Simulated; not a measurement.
# Sn3N6Na2, r2SCAN: a self-consistent calculation at fixed positions

Program: an electronic-structure code (development build), plane waves with its own PAW datasets. The cell is a crystal's, with a point defect. It was generated, and needn't be a real material.

## Input

Lengths are in Å, energies in eV and positions fractional. Keys for the starting density, mixing and convergence are left out.

```yaml
crystal:
  lattice:
    - [5.065779, 2.955162, 0.006626]
    - [5.060557, -2.946175, 0.026619]
    - [-0.017128, 0.017726, -5.242205]
  atoms:
    - { symbol: Sn, position: [0.028308, 0.324201, 0.001795] }
    - { symbol: Sn, position: [0.682756, 0.986869, 0.9923] }
    - { symbol: Sn, position: [0.320655, 0.016438, 0.502985] }
    - { symbol: "N", position: [0.082256, 0.376502, 0.623626] }
    - { symbol: "N", position: [0.927553, 0.630296, 0.124309] }
    - { symbol: "N", position: [0.637633, 0.923868, 0.633213] }
    - { symbol: "N", position: [0.375704, 0.076591, 0.127126] }
    - { symbol: "N", position: [0.193658, 0.802741, 0.52738] }
    - { symbol: "N", position: [0.795784, 0.200082, 0.01701] }
    - { symbol: Na, position: [0.345311, 0.667346, 0.025047] }
    - { symbol: Na, position: [0.656661, 0.344647, 0.526993] }
kpoints:
  mp_grid: { grid: [4, 4, 4], shift: [0.0, 0.5, 0.5] }
magnetization:
  spin_polarized: false
scf:
  occupations: { method: fermi_dirac, width: 0.073 }
  lower_state_search: "off"
hamiltonian:
  pseudopotentials: { kind: paw }
  xc: r2scan
basis:
  ecutwfc: 500
```

## Result

- Free energy: -23384.9755 eV per cell, -2125.9069 eV per atom (its zero depends on the PAW datasets)
- Energy extrapolated to zero smearing: -23384.9006 eV per cell
- Valence electrons: 90
- k-points at the start of the run: 32
- Spin: not polarised

Electrons near each atom are the smooth valence density's integral over a sphere (radii in Å: Sn 1.40, N 1.02, Na 1.40). The spheres may overlap, only waves up to 11 Å⁻¹ are summed, and the values aren't ionic charges.

| Atom | Electrons |
|---|---|
| Sn 1 | 13.79 |
| Sn 2 | 14.06 |
| Sn 3 | 13.73 |
| N 4 | 4.72 |
| N 5 | 5.11 |
| N 6 | 4.99 |
| N 7 | 5.34 |
| N 8 | 4.78 |
| N 9 | 5.38 |
| Na 10 | 8.28 |
| Na 11 | 8.26 |

Long-wave Fourier components of the smooth valence density, as its integral over the cell times exp(-iG·r), in electrons:

| h k l | d, Å | Re | Im |
|---|---|---|---|
| 0 0 1 | 5.242 | 11.4 | 1.04 |
| 1 0 0 | 5.103 | -2.33 | -1.63 |
| 0 1 0 | 5.095 | 13.4 | -9.69 |
| 1 1 0 | 5.063 | -10.1 | -8.16 |
| 0 1 -1 | 3.670 | -5.69 | -1.39 |
| 1 0 1 | 3.661 | 6.03 | 9.47 |
| 1 1 -1 | 3.654 | -4.57 | 7.90 |
| 1 0 -1 | 3.652 | 11.7 | 9.97 |
| 0 1 1 | 3.637 | -1.38 | -0.02 |
| 1 1 1 | 3.630 | -5.86 | 8.07 |
| 1 -1 0 | 2.951 | -22.5 | 7.22 |
| 2 1 0 | 2.932 | -24.3 | -4.02 |
| 1 2 0 | 2.928 | -20.9 | 7.76 |
| 0 0 2 | 2.621 | 39.1 | -17.9 |

This state isn't known to be the ground state.
